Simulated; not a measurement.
# Ru2F6, LDA: a self-consistent calculation at fixed positions

Program: an electronic-structure code (development build), plane waves with its own PAW datasets. The cell is a known structure type with other elements put in, then strained and with its atoms displaced. It was generated, and needn't be a real material.

## Input

Lengths are in Å, energies in eV and positions fractional. Keys for the starting density, mixing and convergence are left out.

```yaml
crystal:
  lattice:
    - [0.028553, -2.731561, 3.986227]
    - [2.193625, -1.672457, -4.019321]
    - [3.118018, 1.644216, 4.038076]
  atoms:
    - { symbol: Ru, position: [0.976601, 0.996319, 0.007131] }
    - { symbol: Ru, position: [0.466515, 0.477235, 0.517841] }
    - { symbol: F, position: [0.423847, 0.910313, 0.765856] }
    - { symbol: F, position: [0.075577, 0.248244, 0.764632] }
    - { symbol: F, position: [0.750756, 0.583775, 0.743759] }
    - { symbol: F, position: [0.592094, 0.100381, 0.271948] }
    - { symbol: F, position: [0.913204, 0.747468, 0.246902] }
    - { symbol: F, position: [0.269484, 0.442443, 0.249089] }
kpoints:
  mp_grid: { grid: [5, 5, 4], shift: [0.5, 0.0, 0.5] }
magnetization:
  spin_polarized: false
scf:
  occupations: { method: gaussian, width: 0.1338 }
  lower_state_search: "off"
hamiltonian:
  pseudopotentials: { kind: paw }
  xc: lda
basis:
  ecutwfc: 420
```

## Result

- Free energy: -16274.0325 eV per cell, -2034.2541 eV per atom (its zero depends on the PAW datasets)
- Energy extrapolated to zero smearing: -16273.9847 eV per cell
- Valence electrons: 74
- k-points at the start of the run: 50
- Spin: not polarised

Electrons near each atom are the smooth valence density's integral over a sphere (radii in Å: Ru 1.40, F 0.96). The spheres may overlap, only waves up to 11 Å⁻¹ are summed, and the values aren't ionic charges.

| Atom | Electrons |
|---|---|
| Ru 1 | 15.49 |
| Ru 2 | 15.66 |
| F 3 | 6.69 |
| F 4 | 6.75 |
| F 5 | 6.72 |
| F 6 | 6.78 |
| F 7 | 6.66 |
| F 8 | 6.67 |

Long-wave Fourier components of the smooth valence density, as its integral over the cell times exp(-iG·r), in electrons:

| h k l | d, Å | Re | Im |
|---|---|---|---|
| 0 0 1 | 4.539 | 0.33 | 0.80 |
| 0 1 0 | 4.049 | -0.81 | -0.78 |
| 1 0 0 | 4.045 | -0.44 | 0.21 |
| 1 -1 1 | 4.011 | -0.35 | 2.05 |
| 0 1 -1 | 3.646 | 21.3 | 2.89 |
| 1 0 1 | 3.586 | 22.1 | 1.58 |
| 1 -1 0 | 3.540 | 21.0 | 2.45 |
| 1 0 -1 | 2.658 | 17.1 | 2.82 |
| 1 -1 2 | 2.658 | 15.6 | -3.58 |
| 0 1 1 | 2.637 | 16.9 | 0.98 |
| 1 1 0 | 2.466 | 2.72 | 4.67 |
| 1 -2 1 | 2.436 | -0.77 | -0.94 |
| 2 -1 1 | 2.416 | 1.08 | 3.80 |
| 0 1 -2 | 2.315 | -0.10 | -4.46 |

This state isn't known to be the ground state.
